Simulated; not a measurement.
# F6KAgCs2, a composed functional: a self-consistent calculation at fixed positions

Program: an electronic-structure code (development build), plane waves with its own PAW datasets. The cell is disordered. It was generated, and needn't be a real material.

## Input

Lengths are in Å, energies in eV and positions fractional. Keys for the starting density, mixing and convergence are left out.

```yaml
crystal:
  lattice:
    - [6.064409, -1.238878, -1.583493]
    - [-1.867287, 6.534011, -0.084185]
    - [-0.435674, 0.178829, 5.438569]
  atoms:
    - { symbol: F, position: [0.963928, 0.653601, 0.513041] }
    - { symbol: F, position: [0.223966, 0.118211, 0.273865] }
    - { symbol: F, position: [0.870948, 0.835263, 0.564312] }
    - { symbol: F, position: [0.702284, 0.886719, 0.289633] }
    - { symbol: F, position: [0.781714, 0.155046, 0.287] }
    - { symbol: F, position: [0.917102, 0.024936, 0.146321] }
    - { symbol: K, position: [0.128441, 0.242219, 0.747727] }
    - { symbol: Ag, position: [0.522246, 0.514834, 0.270269] }
    - { symbol: Cs, position: [0.960271, 0.616055, 0.013757] }
    - { symbol: Cs, position: [0.485256, 0.854073, 0.703313] }
kpoints:
  mp_grid: { grid: [4, 3, 4], shift: [0.0, 0.5, 0.5] }
magnetization:
  spin_polarized: false
scf:
  occupations: { method: fermi_dirac }
  lower_state_search: "off"
hamiltonian:
  pseudopotentials: { kind: paw }
  xc: { exchange: r2scan, correlation: pbe }
basis:
  ecutwfc: 500
```

## Result

- Free energy: -25363.7712 eV per cell, -2536.3771 eV per atom (its zero depends on the PAW datasets)
- Energy extrapolated to zero smearing: -25363.6971 eV per cell
- Valence electrons: 88
- k-points at the start of the run: 24
- Spin: not polarised

Electrons near each atom are the smooth valence density's integral over a sphere (radii in Å: F 0.96, K 1.40, Ag 1.40, Cs 1.40). The spheres may overlap, only waves up to 11 Å⁻¹ are summed, and the values aren't ionic charges.

| Atom | Electrons |
|---|---|
| F 1 | 6.76 |
| F 2 | 6.66 |
| F 3 | 6.77 |
| F 4 | 6.73 |
| F 5 | 6.73 |
| F 6 | 6.71 |
| K 7 | 7.85 |
| Ag 8 | 17.88 |
| Cs 9 | 6.72 |
| Cs 10 | 6.72 |

Long-wave Fourier components of the smooth valence density, as the integral over the cell of the density times exp(-iG·r), in electrons:

| h k l | d, Å | Re | Im |
|---|---|---|---|
| 0 1 0 | 6.042 | 2.51 | 8.20 |
| 1 -1 0 | 5.427 | 26.4 | 6.48 |
| 1 0 0 | 5.368 | 5.67 | 13.8 |
| 0 0 1 | 5.115 | -10.7 | -25.3 |
| 1 0 -1 | 4.582 | -12.2 | -16.5 |
| 1 -1 -1 | 4.267 | -5.62 | 20.3 |
| 0 1 -1 | 4.167 | 3.62 | -9.85 |
| 0 1 1 | 3.685 | -4.68 | -6.13 |
| 1 -2 0 | 3.371 | -9.24 | 16.4 |
| 1 -1 1 | 3.344 | -1.29 | -12.2 |
| 1 1 0 | 3.329 | 1.06 | 3.32 |
| 1 1 -1 | 3.242 | 2.00 | 15.5 |
| 1 0 1 | 3.191 | 11.1 | 6.81 |
| 2 -1 -1 | 3.077 | -0.05 | -28.2 |

This state isn't known to be the ground state.
